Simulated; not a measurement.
# VO6N3Tl, r2SCAN +U: a self-consistent calculation at fixed positions

Program: an electronic-structure code (development build), plane waves with its own PAW datasets. The cell is a known structure type with other elements put in, at an estimated volume. It was generated, and needn't be a real material.

## Input

Lengths are in Å, energies in eV and positions fractional. Keys for the starting density, mixing and convergence are left out.

```yaml
crystal:
  lattice:
    - [3.70489645, 2.13901996, 2.99104966]
    - [-3.70489645, 2.13901996, 2.99104966]
    - [0.0, -4.27804894, 2.99104966]
  atoms:
    - { symbol: V, position: [0.0913, 0.0912, 0.0913], spin: 2.0 }
    - { symbol: O, position: [0.2946, 0.1792, 0.6661] }
    - { symbol: O, position: [0.6661, 0.2946, 0.1792] }
    - { symbol: O, position: [0.1792, 0.6661, 0.2946] }
    - { symbol: O, position: [0.9009, 0.2041, 0.7016] }
    - { symbol: O, position: [0.7016, 0.9009, 0.2041] }
    - { symbol: O, position: [0.2041, 0.7016, 0.9009] }
    - { symbol: "N", position: [0.0827, 0.1282, 0.5816] }
    - { symbol: "N", position: [0.5816, 0.0827, 0.1282] }
    - { symbol: "N", position: [0.1282, 0.5816, 0.0827] }
    - { symbol: Tl, position: [0.6251, 0.625, 0.6251] }
kpoints:
  mp_grid: { grid: [4, 4, 4], shift: [0.0, 0.0, 0.0] }
magnetization:
  spin_polarized: true
scf:
  occupations: { method: fermi_dirac }
  lower_state_search: "off"
hamiltonian:
  pseudopotentials: { kind: paw }
  xc: r2scan
  hubbard:
    projectors: all-electron-ortho-atomic
    sites: [{ species: V, l: d, u: 2.48, j: 0.49 }]
basis:
  ecutwfc: 500
```

## Result

- Free energy: -18929.4692 eV per cell, -1720.8608 eV per atom (its zero depends on the PAW datasets)
- Energy extrapolated to zero smearing: -18929.4692 eV per cell
- Valence electrons: 77
- k-points at the start of the run: 36
- Spin: collinear
- Total spin moment of the cell: about 3.0 μB

Electrons near each atom are the smooth valence density's integral over a sphere (radii in Å: V 1.40, O 0.95, N 1.02, Tl 1.40). The spheres may overlap, only waves up to 11 Å⁻¹ are summed, and the values aren't ionic charges. The spin moments are the program's own, from other spheres that don't overlap.

| Atom | Electrons | Spin moment, μB |
|---|---|---|
| V 1 | 11.60 | 2.46 |
| O 2 | 6.06 | 0.01 |
| O 3 | 6.06 | 0.01 |
| O 4 | 6.06 | 0.01 |
| O 5 | 6.10 | 0.00 |
| O 6 | 6.10 | 0.00 |
| O 7 | 6.10 | 0.00 |
| N 8 | 6.36 | 0.00 |
| N 9 | 6.36 | 0.00 |
| N 10 | 6.36 | 0.00 |
| Tl 11 | 11.12 | 0.00 |

Eigenvalues of the Hubbard occupation matrices (spin up; spin down):

- V 1 3d: 0.09 0.09 0.98 0.98 0.99; 0.03 0.04 0.04 0.08 0.08

Long-wave Fourier components of the smooth valence density, as its integral over the cell times exp(-iG·r), in electrons:

| h k l | d, Å | Re | Im |
|---|---|---|---|
| 0 0 1 | 5.220 | 7.16 | -4.01 |
| 1 0 0 | 5.220 | 7.16 | -4.01 |
| 0 1 0 | 5.220 | 7.16 | -4.01 |
| 0 1 -1 | 3.705 | 4.48 | 4.92 |
| 1 0 -1 | 3.705 | 4.48 | -4.91 |
| 1 -1 0 | 3.705 | 4.48 | 4.90 |
| 0 1 1 | 3.677 | 8.49 | -6.83 |
| 1 0 1 | 3.677 | 8.48 | -6.83 |
| 1 1 0 | 3.677 | 8.49 | -6.83 |
| 1 -1 1 | 3.021 | -9.83 | 9.93 |
| 1 -1 -1 | 3.021 | -9.83 | -9.93 |
| 1 1 -1 | 3.021 | -9.83 | 9.93 |
| 1 1 1 | 2.991 | 18.4 | 7.50 |
| 0 0 2 | 2.610 | -7.14 | -25.1 |

This state isn't known to be the ground state.
